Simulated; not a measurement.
# CeSb, revPBE: a self-consistent calculation at fixed positions

Program: an electronic-structure code (development build), plane waves with its own PAW datasets. The cell is a known structure type with other elements put in, at an estimated volume. It was generated, and needn't be a real material.

## Input

Lengths are in Å, energies in eV and positions fractional. Keys for the starting density, mixing and convergence are left out.

```yaml
crystal:
  lattice:
    - [0.0, 3.14839, 3.14839]
    - [3.14839, 0.0, 3.14839]
    - [3.14839, 3.14839, 0.0]
  atoms:
    - { symbol: Ce, position: [0.0, 0.0, 0.0] }
    - { symbol: Sb, position: [0.5, 0.5, 0.5] }
kpoints:
  mp_grid: { grid: [5, 5, 5], shift: [0.0, 0.0, 0.0] }
magnetization:
  spin_polarized: false
scf:
  occupations: { method: fermi_dirac }
  lower_state_search: "off"
hamiltonian:
  pseudopotentials: { kind: paw }
  xc: revpbe
basis:
  ecutwfc: 420
```

## Result

- Free energy: -13075.3862 eV per cell, -6537.6931 eV per atom (its zero depends on the PAW datasets)
- Energy extrapolated to zero smearing: -13075.2662 eV per cell
- Valence electrons: 27
- k-points at the start of the run: 10
- Spin: not polarised

Electrons near each atom are the smooth valence density's integral over a sphere (radii in Å: Ce 1.40, Sb 1.40). The spheres may overlap, only waves up to 11 Å⁻¹ are summed, and the values aren't ionic charges.

| Atom | Electrons |
|---|---|
| Ce 1 | 9.32 |
| Sb 2 | 13.29 |

Long-wave Fourier components of the smooth valence density, as its integral over the cell times exp(-iG·r), in electrons:

| h k l | d, Å | Re | Im |
|---|---|---|---|
| 0 0 1 | 3.635 | -4.31 | 0.00 |
| 0 1 0 | 3.635 | -4.31 | 0.00 |
| 1 0 0 | 3.635 | -4.31 | 0.00 |
| 1 1 1 | 3.635 | -4.31 | 0.00 |
| 0 1 1 | 3.148 | 14.2 | 0.00 |
| 1 0 1 | 3.148 | 14.2 | 0.00 |
| 1 1 0 | 3.148 | 14.2 | 0.00 |
| 0 1 -1 | 2.226 | 8.90 | 0.00 |
| 1 0 -1 | 2.226 | 8.90 | 0.00 |
| 1 1 2 | 2.226 | 8.90 | 0.00 |
| 1 2 1 | 2.226 | 8.90 | 0.00 |
| 1 -1 0 | 2.226 | 8.90 | 0.00 |
| 2 1 1 | 2.226 | 8.90 | 0.00 |
| 0 1 2 | 1.899 | -4.20 | 0.00 |

This state isn't known to be the ground state.
